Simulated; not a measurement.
# Ge2Sc2O8, a composed functional: a self-consistent calculation at fixed positions

Program: an electronic-structure code (development build), plane waves with its own PAW datasets. The cell is a known structure type with other elements put in, at an estimated volume, with no exact symmetry. It was generated, and needn't be a real material.

## Input

Lengths are in Å, energies in eV and positions fractional. Keys for the starting density, mixing and convergence are left out.

```yaml
crystal:
  lattice:
    - [0.03017202, 4.89934292, -0.02175795]
    - [5.08664016, 0.03017202, -0.1264157]
    - [2.69487069, 2.48824563, -5.44511985]
  atoms:
    - { symbol: Ge, position: [0.975961, 0.985181, 0.031767] }
    - { symbol: Ge, position: [0.7434, 0.241593, 0.499824] }
    - { symbol: Sc, position: [0.499838, 0.511932, 0.005584] }
    - { symbol: Sc, position: [0.240616, 0.756281, 0.497943] }
    - { symbol: O, position: [0.244222, 0.375529, 0.832332] }
    - { symbol: O, position: [0.099166, 0.163793, 0.331783] }
    - { symbol: O, position: [0.904516, 0.810756, 0.830533] }
    - { symbol: O, position: [0.562988, 0.497544, 0.344388] }
    - { symbol: O, position: [0.47324, 0.899701, 0.672133] }
    - { symbol: O, position: [0.654776, 0.101203, 0.160127] }
    - { symbol: O, position: [0.842871, 0.460735, 0.654218] }
    - { symbol: O, position: [0.178118, 0.750357, 0.154745] }
kpoints:
  mp_grid: { grid: [4, 4, 4], shift: [0.0, 0.5, 0.5] }
magnetization:
  spin_polarized: false
scf:
  occupations: { method: methfessel_paxton, width: 0.0269 }
  lower_state_search: "off"
hamiltonian:
  pseudopotentials: { kind: paw }
  xc: { exchange: { rpbe: 0.52, slater: 0.48 }, correlation: pbe }
basis:
  ecutwfc: 420
```

## Result

- Free energy: -17169.7085 eV per cell, -1430.8090 eV per atom (its zero depends on the PAW datasets)
- Energy extrapolated to zero smearing: -17169.7086 eV per cell
- Valence electrons: 98
- k-points at the start of the run: 32
- Spin: not polarised

Electrons near each atom are the smooth valence density's integral over a sphere (radii in Å: Ge 1.40, Sc 1.40, O 0.95). The spheres may overlap, only waves up to 11 Å⁻¹ are summed, and the values aren't ionic charges.

| Atom | Electrons |
|---|---|
| Ge 1 | 14.46 |
| Ge 2 | 14.30 |
| Sc 3 | 9.71 |
| Sc 4 | 9.75 |
| O 5 | 5.53 |
| O 6 | 5.66 |
| O 7 | 5.56 |
| O 8 | 5.69 |
| O 9 | 5.63 |
| O 10 | 5.73 |
| O 11 | 5.55 |
| O 12 | 5.75 |

Long-wave Fourier components of the smooth valence density, as its integral over the cell times exp(-iG·r), in electrons:

| h k l | d, Å | Re | Im |
|---|---|---|---|
| 0 0 1 | 5.366 | -0.30 | -2.41 |
| 0 1 1 | 4.684 | 1.14 | 2.64 |
| 0 1 0 | 4.506 | 3.14 | -0.96 |
| 1 0 1 | 4.471 | 4.30 | -3.97 |
| 1 0 0 | 4.442 | 4.05 | 4.64 |
| 1 1 1 | 3.548 | 0.47 | -1.68 |
| 1 -1 0 | 3.506 | -0.68 | -0.25 |
| 1 1 2 | 3.017 | 31.2 | -1.43 |
| 0 1 2 | 2.997 | 8.13 | -11.0 |
| 1 -1 -1 | 2.974 | 29.3 | 4.92 |
| 1 1 0 | 2.905 | 29.6 | 3.06 |
| 1 0 2 | 2.901 | 7.27 | 6.19 |
| 1 -1 1 | 2.897 | 28.4 | 0.06 |
| 1 0 -1 | 2.878 | 7.21 | -5.03 |

This state isn't known to be the ground state.
